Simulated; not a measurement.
# Fe4Cr4P4, a composed functional: a self-consistent calculation at fixed positions

Program: an electronic-structure code (development build), plane waves with its own PAW datasets. The cell is strained, with displaced atoms. It was generated, and needn't be a real material.

## Input

Lengths are in Å, energies in eV and positions fractional. Keys for the starting density, mixing and convergence are left out.

```yaml
crystal:
  lattice:
    - [5.757972, 0.086711, 0.237306]
    - [0.053056, 3.676887, -8.1e-05]
    - [0.27087, -0.000151, 6.645369]
  atoms:
    - { symbol: Fe, position: [0.143349, 0.2568, 0.569479] }
    - { symbol: Fe, position: [0.354904, 0.745505, 0.055294] }
    - { symbol: Fe, position: [0.656951, 0.269174, 0.934786] }
    - { symbol: Fe, position: [0.850246, 0.731546, 0.435581] }
    - { symbol: Cr, position: [0.018496, 0.254346, 0.175467] }
    - { symbol: Cr, position: [0.489732, 0.732539, 0.665816] }
    - { symbol: Cr, position: [0.532221, 0.260527, 0.325193] }
    - { symbol: Cr, position: [0.973168, 0.773186, 0.834593] }
    - { symbol: P, position: [0.763484, 0.240561, 0.614173] }
    - { symbol: P, position: [0.734362, 0.754107, 0.139208] }
    - { symbol: P, position: [0.265555, 0.268436, 0.880114] }
    - { symbol: P, position: [0.230944, 0.752685, 0.381039] }
kpoints:
  mp_grid: { grid: [3, 5, 3], shift: [0.0, 0.5, 0.5] }
magnetization:
  spin_polarized: false
scf:
  occupations: { method: fermi_dirac }
  lower_state_search: "off"
hamiltonian:
  pseudopotentials: { kind: paw }
  xc: { exchange: { pbe: 0.33, rpw86: 0.67 }, correlation: pbe }
basis:
  ecutwfc: 420
```

## Result

- Free energy: -34624.6176 eV per cell, -2885.3848 eV per atom (its zero depends on the PAW datasets)
- Energy extrapolated to zero smearing: -34624.3730 eV per cell
- Valence electrons: 140
- k-points at the start of the run: 23
- Spin: not polarised

Electrons near each atom are the smooth valence density's integral over a sphere (radii in Å: Fe 1.40, Cr 1.40, P 1.39). The spheres may overlap, only waves up to 11 Å⁻¹ are summed, and the values aren't ionic charges.

| Atom | Electrons |
|---|---|
| Fe 1 | 16.52 |
| Fe 2 | 16.46 |
| Fe 3 | 16.42 |
| Fe 4 | 16.76 |
| Cr 5 | 13.62 |
| Cr 6 | 13.61 |
| Cr 7 | 13.65 |
| Cr 8 | 13.56 |
| P 9 | 5.55 |
| P 10 | 5.45 |
| P 11 | 5.35 |
| P 12 | 5.33 |

Long-wave Fourier components of the smooth valence density, as its integral over the cell times exp(-iG·r), in electrons:

| h k l | d, Å | Re | Im |
|---|---|---|---|
| 0 0 1 | 6.629 | 0.00 | 0.13 |
| 1 0 0 | 5.742 | 0.71 | 3.34 |
| 1 0 1 | 4.527 | -8.00 | -0.91 |
| 1 0 -1 | 4.174 | -9.53 | -0.70 |
| 0 1 0 | 3.676 | -4.60 | -0.12 |
| 0 0 2 | 3.314 | 12.5 | 0.70 |
| 0 1 -1 | 3.217 | 11.3 | -0.68 |
| 0 1 1 | 3.212 | -8.71 | 1.00 |
| 1 1 0 | 3.138 | 2.94 | -2.49 |
| 1 -1 0 | 3.055 | 2.49 | 0.34 |
| 1 0 2 | 2.978 | -24.2 | -0.46 |
| 1 1 1 | 2.885 | 27.9 | 1.72 |
| 2 0 0 | 2.871 | 15.4 | -1.35 |
| 1 -1 1 | 2.823 | -25.6 | 2.71 |

This state isn't known to be the ground state.
